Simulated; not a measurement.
# Ca, HSE06: a self-consistent calculation at fixed positions

Program: an electronic-structure code (development build), plane waves with its own PAW datasets. The cell is a known structure type with other elements put in, at an estimated volume. It was generated, and needn't be a real material.

## Input

Lengths are in Å, energies in eV and positions fractional. Keys for the starting density, mixing and convergence are left out.

```yaml
crystal:
  lattice:
    - [0.0, 2.843153, 2.843153]
    - [2.843153, 0.0, 2.843153]
    - [2.843153, 2.843153, 0.0]
  atoms:
    - { symbol: Ca, position: [0.0, 0.0, 0.0] }
kpoints:
  mp_grid: { grid: [3, 3, 3], shift: [0, 0, 0] }
magnetization:
  spin_polarized: false
scf:
  occupations: { method: fermi_dirac }
hamiltonian:
  pseudopotentials: { kind: paw }
  xc: hse06
basis:
  ecutwfc: 420
```

## Result

The hybrid ran on the mesh above. Its free energy and density were then corrected to a 6×6×6 mesh, by adding the change that a PBE run showed between the two meshes.

- Free energy: -1817.6353 eV per cell, -1817.6353 eV per atom (its zero depends on the PAW datasets)
- Valence electrons: 10
- k-points at the start of the run: 4
- Spin: not polarised

Electrons near each atom are the smooth valence density's integral over a sphere (radii in Å: Ca 1.40). The spheres may overlap, only waves up to 11 Å⁻¹ are summed, and the values aren't ionic charges.

| Atom | Electrons |
|---|---|
| Ca 1 | 8.26 |

Long-wave Fourier components of the smooth valence density, as its integral over the cell times exp(-iG·r), in electrons:

| h k l | d, Å | Re | Im |
|---|---|---|---|
| 0 0 1 | 3.283 | 5.85 | 0.00 |
| 0 1 0 | 3.283 | 5.85 | 0.00 |
| 1 0 0 | 3.283 | 5.85 | 0.00 |
| 1 1 1 | 3.283 | 5.85 | 0.00 |
| 0 1 1 | 2.843 | 5.34 | 0.00 |
| 1 0 1 | 2.843 | 5.34 | 0.00 |
| 1 1 0 | 2.843 | 5.34 | 0.00 |
| 1 2 1 | 2.010 | 3.66 | 0.00 |
| 2 1 1 | 2.010 | 3.66 | 0.00 |
| 0 1 -1 | 2.010 | 3.66 | 0.00 |
| 1 0 -1 | 2.010 | 3.66 | 0.00 |
| 1 1 2 | 2.010 | 3.66 | 0.00 |
| 1 -1 0 | 2.010 | 3.66 | 0.00 |
| 0 1 2 | 1.714 | 2.77 | 0.00 |

This state isn't known to be the ground state.
